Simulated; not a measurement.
# CsO9Ba2Nb3, a composed functional: a self-consistent calculation at fixed positions

Program: an electronic-structure code (development build), plane waves with its own PAW datasets. The cell is a crystal's, with a point defect. It was generated, and needn't be a real material.

## Input

Lengths are in Å, energies in eV and positions fractional. Keys for the starting density, mixing and convergence are left out.

```yaml
crystal:
  lattice:
    - [3.967023, -0.072643, 0.008352]
    - [-0.072643, 4.100094, 0.144685]
    - [0.03272, 0.566835, 15.961374]
  atoms:
    - { symbol: Cs, position: [0.512125, 0.501795, 0.497627] }
    - { symbol: O, position: [0.020332, 0.021532, 0.410099] }
    - { symbol: O, position: [0.0596, 0.516328, 0.269512] }
    - { symbol: O, position: [0.472227, 0.979806, 0.262157] }
    - { symbol: O, position: [0.996777, 0.489814, 0.730953] }
    - { symbol: O, position: [0.508817, 0.068291, 0.739811] }
    - { symbol: Ba, position: [0.499222, 0.486334, 0.142173] }
    - { symbol: Ba, position: [0.442274, 0.510011, 0.849374] }
    - { symbol: Nb, position: [0.019106, 0.044253, 0.282431] }
    - { symbol: Nb, position: [0.007509, 0.018785, 0.71124] }
    - { symbol: O, position: [0.987792, 0.000942, 0.113633] }
    - { symbol: O, position: [0.025492, 0.002959, 0.882257] }
    - { symbol: O, position: [0.039529, 0.517641, 0.01067] }
    - { symbol: O, position: [0.474707, 0.977027, 0.011132] }
    - { symbol: Nb, position: [0.990052, 0.990435, 0.996028] }
kpoints:
  mp_grid: { grid: [5, 5, 2], shift: [0.0, 0.5, 0.5] }
magnetization:
  spin_polarized: false
scf:
  occupations: { method: fermi_dirac, width: 0.0604 }
  lower_state_search: "off"
hamiltonian:
  pseudopotentials: { kind: paw }
  xc: { exchange: r2scan, correlation: pbesol }
total_charge: -1
basis:
  ecutwfc: 500
```

## Result

- Free energy: -36492.9901 eV per cell, -2432.8660 eV per atom (its zero depends on the PAW datasets)
- Energy extrapolated to zero smearing: -36492.9655 eV per cell
- Valence electrons: 123
- k-points at the start of the run: 25
- Spin: not polarised

Electrons near each atom are the smooth valence density's integral over a sphere (radii in Å: Cs 1.40, O 0.95, Ba 1.40, Nb 1.40). The spheres may overlap, only waves up to 11 Å⁻¹ are summed, and the values aren't ionic charges.

| Atom | Electrons |
|---|---|
| Cs 1 | 6.71 |
| O 2 | 5.60 |
| O 3 | 5.78 |
| O 4 | 5.83 |
| O 5 | 5.77 |
| O 6 | 5.78 |
| Ba 7 | 7.43 |
| Ba 8 | 7.44 |
| Nb 9 | 11.72 |
| Nb 10 | 11.44 |
| O 11 | 5.81 |
| O 12 | 5.85 |
| O 13 | 5.80 |
| O 14 | 5.84 |
| Nb 15 | 12.44 |

Long-wave Fourier components of the smooth valence density, as its integral over the cell times exp(-iG·r), in electrons:

| h k l | d, Å | Re | Im |
|---|---|---|---|
| 0 0 1 | 15.931 | 23.4 | -3.51 |
| 0 0 2 | 7.966 | -13.6 | 3.56 |
| 0 0 3 | 5.310 | 15.6 | -8.07 |
| 0 1 0 | 4.090 | 25.6 | -3.83 |
| 0 1 1 | 4.031 | 8.56 | 0.39 |
| 0 0 4 | 3.983 | 30.4 | 1.36 |
| 1 0 0 | 3.965 | 26.1 | -8.10 |
| 0 1 -1 | 3.896 | 5.38 | 5.65 |
| 1 0 1 | 3.853 | 3.77 | -4.02 |
| 1 0 -1 | 3.842 | 7.79 | -0.27 |
| 0 1 2 | 3.748 | -4.32 | 10.1 |
| 1 0 2 | 3.558 | -0.38 | 6.79 |
| 1 0 -2 | 3.541 | -7.99 | -1.86 |
| 0 1 -2 | 3.538 | -3.88 | 1.24 |

This state isn't known to be the ground state.
